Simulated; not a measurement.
# Ge4Ni2Ru4, r2SCAN with spin-orbit coupling: a self-consistent calculation at fixed positions

Program: an electronic-structure code (development build), plane waves with its own PAW datasets. The cell is a known structure type with other elements put in, at an estimated volume. It was generated, and needn't be a real material.

## Input

Lengths are in Å, energies in eV and positions fractional. Keys for the starting density, mixing and convergence are left out.

```yaml
crystal:
  lattice:
    - [5.033403, 0.0, 0.0]
    - [0.0, 4.014184, 0.0]
    - [0.0, 0.0, 6.852425]
  atoms:
    - { symbol: Ge, position: [0.25, 0.5, 0.803] }
    - { symbol: Ge, position: [0.75, 0.5, 0.197] }
    - { symbol: Ni, position: [0.0, 0.0, 0.0] }
    - { symbol: Ni, position: [0.5, 0.0, 0.0] }
    - { symbol: Ru, position: [0.25, 0.5, 0.154] }
    - { symbol: Ru, position: [0.75, 0.5, 0.846] }
    - { symbol: Ru, position: [0.0, 0.5, 0.5] }
    - { symbol: Ru, position: [0.5, 0.5, 0.5] }
    - { symbol: Ge, position: [0.25, 0.0, 0.374] }
    - { symbol: Ge, position: [0.75, 0.0, 0.626] }
kpoints:
  mp_grid: { grid: [4, 5, 3], shift: [0.5, 0.0, 0.5] }
magnetization:
  noncollinear: true
  spin_orbit: true
scf:
  occupations: { method: fermi_dirac }
hamiltonian:
  pseudopotentials: { kind: paw_fr }
  xc: r2scan
basis:
  ecutwfc: 500
```

## Result

- Free energy: -52425.7748 eV per cell, -5242.5775 eV per atom (its zero depends on the PAW datasets)
- Energy extrapolated to zero smearing: -52425.6437 eV per cell
- Valence electrons: 156
- k-points at the start of the run: 12
- Spin: spinor wavefunctions, with every site's spin moment under 0.01 μB

Electrons near each atom are the smooth valence density's integral over a sphere (radii in Å: Ge 1.40, Ni 1.38, Ru 1.40). The spheres may overlap, only waves up to 11 Å⁻¹ are summed, and the values aren't ionic charges.

| Atom | Electrons |
|---|---|
| Ge 1 | 13.44 |
| Ge 2 | 13.44 |
| Ni 3 | 17.82 |
| Ni 4 | 17.82 |
| Ru 5 | 15.60 |
| Ru 6 | 15.60 |
| Ru 7 | 15.80 |
| Ru 8 | 15.80 |
| Ge 9 | 13.34 |
| Ge 10 | 13.34 |

Long-wave Fourier components of the smooth valence density, as its integral over the cell times exp(-iG·r), in electrons:

| h k l | d, Å | Re | Im |
|---|---|---|---|
| 0 0 1 | 6.852 | 11.8 | 0.00 |
| 1 0 1 | 4.057 | -14.6 | 0.00 |
| 1 0 -1 | 4.057 | 14.6 | 0.00 |
| 0 1 0 | 4.014 | -17.3 | 0.00 |
| 0 1 1 | 3.464 | 17.1 | 0.00 |
| 0 1 -1 | 3.464 | 17.1 | 0.00 |
| 0 0 2 | 3.426 | 26.3 | 0.00 |
| 1 1 1 | 2.853 | -15.9 | 0.00 |
| 1 1 -1 | 2.853 | 15.9 | 0.00 |
| 1 -1 1 | 2.853 | -15.9 | 0.00 |
| 1 -1 -1 | 2.853 | 15.9 | 0.00 |
| 1 0 2 | 2.832 | 13.0 | 0.00 |
| 1 0 -2 | 2.832 | -13.0 | 0.00 |
| 0 1 2 | 2.606 | 28.3 | 0.00 |

A later search on this cell and these settings reached a state 2.5 meV per atom lower, so the state above isn't the ground state.
